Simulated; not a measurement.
# DyNi5, PBE: a self-consistent calculation at fixed positions

Program: an electronic-structure code (development build), plane waves with its own PAW datasets. The cell is a known structure type with other elements put in, at an estimated volume. It was generated, and needn't be a real material.

## Input

Lengths are in Å, energies in eV and positions fractional. Keys for the starting density, mixing and convergence are left out.

```yaml
crystal:
  lattice:
    - [0.0, 3.45670229, 3.45670229]
    - [3.45670229, 0.0, 3.45670229]
    - [3.45670229, 3.45670229, 0.0]
  symmetry: { detect: false, time_reversal: true }
  atoms:
    - { symbol: Dy, position: [0.0, 0.0, 0.0], spin: 5.0 }
    - { symbol: Ni, position: [0.625, 0.625, 0.625], spin: 2.0 }
    - { symbol: Ni, position: [0.125, 0.625, 0.625], spin: 2.0 }
    - { symbol: Ni, position: [0.625, 0.625, 0.125], spin: 2.0 }
    - { symbol: Ni, position: [0.625, 0.125, 0.625], spin: 2.0 }
    - { symbol: Ni, position: [0.25, 0.25, 0.25], spin: 2.0 }
kpoints:
  mp_grid: { grid: [5, 5, 5], shift: [0.0, 0.0, 0.0] }
magnetization:
  spin_polarized: true
scf:
  occupations: { method: fermi_dirac }
  lower_state_search: standard
hamiltonian:
  pseudopotentials: { kind: paw }
  xc: pbe
basis:
  ecutwfc: 420
```

## Result

- Free energy: -39805.1424 eV per cell, -6634.1904 eV per atom (its zero depends on the PAW datasets)
- Energy extrapolated to zero smearing: -39804.9284 eV per cell
- Valence electrons: 110
- k-points at the start of the run: 63
- Spin: collinear
- Total spin moment of the cell: about 6.9 μB

Electrons near each atom are the smooth valence density's integral over a sphere (radii in Å: Dy 1.40, Ni 1.38). The spheres may overlap, only waves up to 11 Å⁻¹ are summed, and the values aren't ionic charges. The spin moments are the program's own, from other spheres that don't overlap.

| Atom | Electrons | Spin moment, μB |
|---|---|---|
| Dy 1 | 17.87 | 4.83 |
| Ni 2 | 17.85 | 0.38 |
| Ni 3 | 17.85 | 0.38 |
| Ni 4 | 17.85 | 0.38 |
| Ni 5 | 17.86 | 0.38 |
| Ni 6 | 17.26 | 0.60 |

Long-wave Fourier components of the smooth valence density, as the integral over the cell of the density times exp(-iG·r), in electrons:

| h k l | d, Å | Re | Im |
|---|---|---|---|
| 0 1 0 | 3.991 | -6.58 | 6.31 |
| 1 0 0 | 3.991 | -6.58 | 6.31 |
| 0 0 1 | 3.991 | -6.58 | 6.31 |
| 1 1 1 | 3.991 | -6.58 | -6.31 |
| 0 1 1 | 3.457 | -0.70 | 0.00 |
| 1 0 1 | 3.457 | -0.70 | 0.00 |
| 1 1 0 | 3.457 | -0.70 | 0.00 |
| 1 -1 0 | 2.444 | 22.7 | 0.00 |
| 0 1 -1 | 2.444 | 22.7 | 0.00 |
| 1 0 -1 | 2.444 | 22.7 | 0.00 |
| 1 2 1 | 2.444 | 22.7 | 0.00 |
| 2 1 1 | 2.444 | 22.7 | 0.00 |
| 1 1 2 | 2.444 | 22.7 | 0.00 |
| 0 2 1 | 2.084 | 24.2 | 26.1 |

This state isn't known to be the ground state. An open f shell has many self-consistent states, and a run often ends in a higher one.
